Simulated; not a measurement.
# K2Pt4Si6, PBE: a self-consistent calculation at fixed positions

Program: an electronic-structure code (development build), plane waves with its own PAW datasets. The cell is a known structure type with other elements put in, then strained and with its atoms displaced. It was generated, and needn't be a real material.

## Input

Lengths are in Å, energies in eV and positions fractional. Keys for the starting density, mixing and convergence are left out.

```yaml
crystal:
  lattice:
    - [3.785862, 0.002025, 0.009042]
    - [0.005317, 9.893624, 0.00467]
    - [0.014227, 0.002798, 5.950584]
  atoms:
    - { symbol: K, position: [0.089091, 0.610968, 0.019162] }
    - { symbol: K, position: [0.948759, 0.379828, 0.470167] }
    - { symbol: Pt, position: [0.489869, 0.028834, 0.973486] }
    - { symbol: Pt, position: [0.49868, 0.956215, 0.54054] }
    - { symbol: Pt, position: [0.911702, 0.287524, 0.978809] }
    - { symbol: Pt, position: [0.024847, 0.702406, 0.474501] }
    - { symbol: Si, position: [0.451635, 0.262551, 0.701635] }
    - { symbol: Si, position: [0.552738, 0.757173, 0.171303] }
    - { symbol: Si, position: [0.487275, 0.449918, 0.183206] }
    - { symbol: Si, position: [0.481118, 0.577273, 0.626944] }
    - { symbol: Si, position: [0.92739, 0.148816, 0.334058] }
    - { symbol: Si, position: [0.950787, 0.873342, 0.868611] }
kpoints:
  mp_grid: { grid: [5, 2, 3], shift: [0.5, 0.0, 0.5] }
magnetization:
  spin_polarized: false
scf:
  occupations: { method: fermi_dirac }
  lower_state_search: "off"
hamiltonian:
  pseudopotentials: { kind: paw }
  xc: pbe
basis:
  ecutwfc: 420
```

## Result

- Free energy: -56973.8702 eV per cell, -4747.8225 eV per atom (its zero depends on the PAW datasets)
- Energy extrapolated to zero smearing: -56973.7468 eV per cell
- Valence electrons: 114
- k-points at the start of the run: 16
- Spin: not polarised

Electrons near each atom are the smooth valence density's integral over a sphere (radii in Å: K 1.40, Pt 1.40, Si 1.40). The spheres may overlap, only waves up to 11 Å⁻¹ are summed, and the values aren't ionic charges.

| Atom | Electrons |
|---|---|
| K 1 | 8.41 |
| K 2 | 8.45 |
| Pt 3 | 16.89 |
| Pt 4 | 16.73 |
| Pt 5 | 17.02 |
| Pt 6 | 17.06 |
| Si 7 | 3.24 |
| Si 8 | 3.22 |
| Si 9 | 3.18 |
| Si 10 | 3.32 |
| Si 11 | 2.99 |
| Si 12 | 3.22 |

Long-wave Fourier components of the smooth valence density, as its integral over the cell times exp(-iG·r), in electrons:

| h k l | d, Å | Re | Im |
|---|---|---|---|
| 0 1 0 | 9.894 | 9.66 | 1.17 |
| 0 0 1 | 5.950 | 0.56 | 3.12 |
| 0 1 1 | 5.101 | 5.61 | -14.4 |
| 0 1 -1 | 5.097 | -1.04 | -31.0 |
| 0 2 0 | 4.947 | 0.42 | 1.13 |
| 0 2 1 | 3.806 | -2.51 | -1.92 |
| 0 2 -1 | 3.802 | 4.16 | -10.9 |
| 1 0 0 | 3.786 | 5.22 | 3.63 |
| 1 1 0 | 3.537 | -22.6 | -0.28 |
| 1 -1 0 | 3.534 | -43.8 | 0.84 |
| 0 3 0 | 3.298 | 38.3 | 5.49 |
| 1 0 1 | 3.201 | -1.92 | -3.59 |
| 1 0 -1 | 3.187 | -1.66 | 9.81 |
| 1 1 1 | 3.047 | 5.79 | -10.8 |

This state isn't known to be the ground state.
